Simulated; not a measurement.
# Nd2, PBE: a self-consistent calculation at fixed positions

Program: an electronic-structure code (development build), plane waves with its own PAW datasets. The cell is a known structure type with other elements put in, then strained and with its atoms displaced. It was generated, and needn't be a real material.

## Input

Lengths are in Å, energies in eV and positions fractional. Keys for the starting density, mixing and convergence are left out.

```yaml
crystal:
  lattice:
    - [4.046867, 0.053424, 0.016809]
    - [-1.977167, 3.689381, 0.066252]
    - [0.027461, 0.140831, 7.05591]
  atoms:
    - { symbol: Nd, position: [0.166056, 0.663865, 0.311809] }
    - { symbol: Nd, position: [0.627062, 0.262698, 0.772319] }
kpoints:
  mp_grid: { grid: [5, 5, 3], shift: [0.5, 0.5, 0.0] }
magnetization:
  spin_polarized: false
scf:
  occupations: { method: fermi_dirac }
  lower_state_search: "off"
hamiltonian:
  pseudopotentials: { kind: paw }
  xc: pbe
basis:
  ecutwfc: 420
```

## Result

- Free energy: -14657.3083 eV per cell, -7328.6542 eV per atom (its zero depends on the PAW datasets)
- Energy extrapolated to zero smearing: -14656.5749 eV per cell
- Valence electrons: 28
- k-points at the start of the run: 38
- Spin: not polarised

Electrons near each atom are the smooth valence density's integral over a sphere (radii in Å: Nd 1.40). The spheres may overlap, only waves up to 11 Å⁻¹ are summed, and the values aren't ionic charges.

| Atom | Electrons |
|---|---|
| Nd 1 | 11.41 |
| Nd 2 | 11.41 |

Long-wave Fourier components of the smooth valence density, as its integral over the cell times exp(-iG·r), in electrons:

| h k l | d, Å | Re | Im |
|---|---|---|---|
| 0 0 1 | 7.051 | -2.88 | 0.78 |
| 0 1 0 | 3.713 | -4.83 | -1.14 |
| 1 0 0 | 3.591 | -1.53 | -1.16 |
| 0 0 2 | 3.526 | -12.9 | 7.56 |
| 1 -1 0 | 3.515 | -12.8 | -5.70 |
| 0 1 1 | 3.341 | 14.4 | -0.48 |
| 1 0 1 | 3.234 | -12.8 | -5.18 |
| 0 1 -1 | 3.233 | -11.3 | -6.11 |
| 1 0 -1 | 3.167 | 8.48 | 11.0 |
| 1 -1 -1 | 3.162 | -3.27 | -2.66 |
| 1 -1 1 | 3.131 | 7.19 | 1.12 |
| 0 1 2 | 2.609 | 0.72 | -0.22 |
| 1 0 2 | 2.549 | 3.81 | 0.47 |
| 0 1 -2 | 2.507 | 3.97 | 3.77 |

This state isn't known to be the ground state.
